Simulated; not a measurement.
# Mo2I6, a composed functional: a self-consistent calculation at fixed positions

Program: an electronic-structure code (development build), plane waves with its own PAW datasets. The cell is a known structure type with other elements put in, then strained and with its atoms displaced. It was generated, and needn't be a real material.

## Input

Lengths are in Å, energies in eV and positions fractional. Keys for the starting density, mixing and convergence are left out.

```yaml
crystal:
  lattice:
    - [3.56846, 6.168366, 0.008429]
    - [-3.573782, 6.171438, 0.01648]
    - [-0.005725, -4.099874, 6.615879]
  atoms:
    - { symbol: Mo, position: [0.232265, 0.153865, 0.528959] }
    - { symbol: Mo, position: [0.815096, 0.823668, 0.469777] }
    - { symbol: I, position: [0.430522, 0.073264, 0.24207] }
    - { symbol: I, position: [0.748366, 0.439734, 0.274495] }
    - { symbol: I, position: [0.09841, 0.722229, 0.232171] }
    - { symbol: I, position: [0.587844, 0.958765, 0.769479] }
    - { symbol: I, position: [0.268543, 0.615382, 0.785689] }
    - { symbol: I, position: [0.917926, 0.265688, 0.770808] }
kpoints:
  mp_grid: { grid: [3, 3, 3], shift: [0.5, 0.0, 0.0] }
magnetization:
  spin_polarized: false
scf:
  occupations: { method: fermi_dirac, width: 0.0489 }
  lower_state_search: "off"
hamiltonian:
  pseudopotentials: { kind: paw }
  xc: { exchange: pbe, correlation: pbe }
basis:
  ecutwfc: 420
```

## Result

- Free energy: -54987.8419 eV per cell, -6873.4802 eV per atom (its zero depends on the PAW datasets)
- Energy extrapolated to zero smearing: -54987.7880 eV per cell
- Valence electrons: 130
- k-points at the start of the run: 14
- Spin: not polarised

Electrons near each atom are the smooth valence density's integral over a sphere (radii in Å: Mo 1.40, I 1.40). The spheres may overlap, only waves up to 11 Å⁻¹ are summed, and the values aren't ionic charges.

| Atom | Electrons |
|---|---|
| Mo 1 | 12.26 |
| Mo 2 | 12.28 |
| I 3 | 15.07 |
| I 4 | 15.09 |
| I 5 | 15.02 |
| I 6 | 15.12 |
| I 7 | 15.02 |
| I 8 | 15.02 |

Long-wave Fourier components of the smooth valence density, as its integral over the cell times exp(-iG·r), in electrons:

| h k l | d, Å | Re | Im |
|---|---|---|---|
| 0 0 1 | 6.624 | -16.6 | -0.35 |
| 0 1 0 | 5.911 | 10.5 | 2.25 |
| 1 0 0 | 5.901 | 3.10 | -0.60 |
| 1 1 -1 | 5.886 | 13.9 | -2.11 |
| 1 1 0 | 5.251 | -15.5 | 1.80 |
| 1 0 -1 | 5.247 | -8.30 | -3.34 |
| 0 1 -1 | 5.241 | -16.9 | -2.81 |
| 0 1 1 | 3.881 | -1.90 | 5.79 |
| 1 0 1 | 3.872 | -1.35 | -3.73 |
| 1 1 -2 | 3.862 | -10.8 | -3.39 |
| 1 -1 0 | 3.571 | -23.9 | -4.40 |
| 1 2 -1 | 3.566 | -7.90 | 3.12 |
| 2 1 -1 | 3.563 | -19.1 | 0.08 |
| 1 1 1 | 3.347 | 14.1 | 6.53 |

This state isn't known to be the ground state.
